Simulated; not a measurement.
# O6Sr2CoW, revPBE: a self-consistent calculation at fixed positions

Program: an electronic-structure code (development build), plane waves with its own PAW datasets. The cell is a known structure type with other elements put in, at an estimated volume. It was generated, and needn't be a real material.

## Input

Lengths are in Å, energies in eV and positions fractional. Keys for the starting density, mixing and convergence are left out.

```yaml
crystal:
  lattice:
    - [0.0, 5.38696154, 0.0]
    - [5.38696154, 0.0, 0.0]
    - [2.69348027, 2.69348027, -4.17559312]
  atoms:
    - { symbol: O, position: [0.2261, 0.2261, 0.5478] }
    - { symbol: O, position: [0.7739, 0.7739, 0.4522] }
    - { symbol: Sr, position: [0.75, 0.25, 0.5] }
    - { symbol: Sr, position: [0.25, 0.75, 0.5] }
    - { symbol: O, position: [0.2872, 0.207, 0.0] }
    - { symbol: O, position: [0.207, 0.7128, 0.0] }
    - { symbol: O, position: [0.7128, 0.793, 0.0] }
    - { symbol: O, position: [0.793, 0.2872, 0.0] }
    - { symbol: Co, position: [0.5, 0.5, 0.0] }
    - { symbol: W, position: [0.0, 0.0, 0.0] }
kpoints:
  mp_grid: { grid: [4, 4, 4], shift: [0.0, 0.0, 0.0] }
magnetization:
  spin_polarized: false
scf:
  occupations: { method: fermi_dirac }
  lower_state_search: "off"
hamiltonian:
  pseudopotentials: { kind: paw }
  xc: revpbe
basis:
  ecutwfc: 420
```

## Result

- Free energy: -26041.0444 eV per cell, -2604.1044 eV per atom (its zero depends on the PAW datasets)
- Energy extrapolated to zero smearing: -26040.9883 eV per cell
- Valence electrons: 87
- k-points at the start of the run: 14
- Spin: not polarised

Electrons near each atom are the smooth valence density's integral over a sphere (radii in Å: O 0.95, Sr 1.40, Co 1.39, W 1.40). The spheres may overlap, only waves up to 11 Å⁻¹ are summed, and the values aren't ionic charges.

| Atom | Electrons |
|---|---|
| O 1 | 5.77 |
| O 2 | 5.77 |
| Sr 3 | 8.04 |
| Sr 4 | 8.04 |
| O 5 | 5.78 |
| O 6 | 5.78 |
| O 7 | 5.78 |
| O 8 | 5.78 |
| Co 9 | 17.07 |
| W 10 | 13.78 |

Long-wave Fourier components of the smooth valence density, as its integral over the cell times exp(-iG·r), in electrons:

| h k l | d, Å | Re | Im |
|---|---|---|---|
| 0 1 0 | 4.527 | -2.59 | 0.00 |
| 0 1 1 | 4.527 | -2.59 | 0.00 |
| 1 0 0 | 4.527 | -2.59 | 0.00 |
| 1 0 1 | 4.527 | -2.59 | 0.00 |
| 0 0 1 | 4.176 | 22.0 | 0.00 |
| 1 1 1 | 3.809 | 19.8 | 0.00 |
| 1 -1 0 | 3.809 | 19.8 | 0.00 |
| 1 1 2 | 2.814 | 17.9 | 0.00 |
| 1 -1 1 | 2.814 | 17.9 | 0.00 |
| 1 1 0 | 2.814 | 17.9 | 0.00 |
| 1 -1 -1 | 2.814 | 17.9 | 0.00 |
| 0 2 1 | 2.693 | 20.0 | 0.00 |
| 2 0 1 | 2.693 | 20.0 | 0.00 |
| 0 1 2 | 2.473 | -8.73 | 0.00 |

This state isn't known to be the ground state.
